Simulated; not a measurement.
# Co2Pr2Al, r2SCAN: a self-consistent calculation at fixed positions

Program: an electronic-structure code (development build), plane waves with its own PAW datasets. The cell is strained, with displaced atoms. It was generated, and needn't be a real material.

## Input

Lengths are in Å, energies in eV and positions fractional. Keys for the starting density, mixing and convergence are left out.

```yaml
crystal:
  lattice:
    - [-0.031179, 5.537992, 0.030681]
    - [4.230941, -0.023269, -0.010941]
    - [2.111377, 2.733303, -4.333952]
  atoms:
    - { symbol: Co, position: [0.754504, 0.508887, 0.949843] }
    - { symbol: Co, position: [0.200613, 0.44549, 0.040537] }
    - { symbol: Pr, position: [0.289401, 0.832446, 0.358735] }
    - { symbol: Pr, position: [0.732841, 0.188187, 0.538462] }
    - { symbol: Al, position: [0.919139, 0.988993, 0.011272] }
kpoints:
  mp_grid: { grid: [4, 5, 4], shift: [0.5, 0.5, 0.5] }
magnetization:
  spin_polarized: false
scf:
  occupations: { method: methfessel_paxton, width: 0.2382 }
  lower_state_search: standard
hamiltonian:
  pseudopotentials: { kind: paw }
  xc: r2scan
basis:
  ecutwfc: 500
```

## Result

- Free energy: -24698.4781 eV per cell, -4939.6956 eV per atom (its zero depends on the PAW datasets)
- Energy extrapolated to zero smearing: -24698.4702 eV per cell
- Valence electrons: 63
- k-points at the start of the run: 40
- Spin: not polarised

Electrons near each atom are the smooth valence density's integral over a sphere (radii in Å: Co 1.39, Pr 1.40, Al 1.40). The spheres may overlap, only waves up to 11 Å⁻¹ are summed, and the values aren't ionic charges.

| Atom | Electrons |
|---|---|
| Co 1 | 16.73 |
| Co 2 | 16.69 |
| Pr 3 | 10.49 |
| Pr 4 | 10.55 |
| Al 5 | 2.32 |

Long-wave Fourier components of the smooth valence density, as the integral over the cell of the density times exp(-iG·r), in electrons:

| h k l | d, Å | Re | Im |
|---|---|---|---|
| 1 0 0 | 4.693 | 3.32 | 1.78 |
| 1 0 1 | 4.646 | -8.47 | -1.58 |
| 0 0 1 | 4.344 | 16.2 | -3.84 |
| 0 1 1 | 3.811 | -24.9 | -4.44 |
| 0 1 0 | 3.796 | -19.7 | -4.31 |
| 1 -1 0 | 3.380 | -10.9 | 0.44 |
| 1 1 1 | 3.344 | -14.0 | -2.69 |
| 2 0 1 | 2.769 | -13.3 | -5.35 |
| 1 -1 -1 | 2.682 | 2.56 | -2.55 |
| 1 -1 1 | 2.654 | 13.3 | 2.19 |
| 1 1 0 | 2.653 | -0.72 | -3.27 |
| 1 1 2 | 2.646 | 11.6 | 5.61 |
| 1 0 -1 | 2.578 | 15.7 | -1.05 |
| 1 0 2 | 2.554 | -2.90 | 2.04 |

This state isn't known to be the ground state. Spin polarisation was switched off, and a magnetic state may lie much lower.
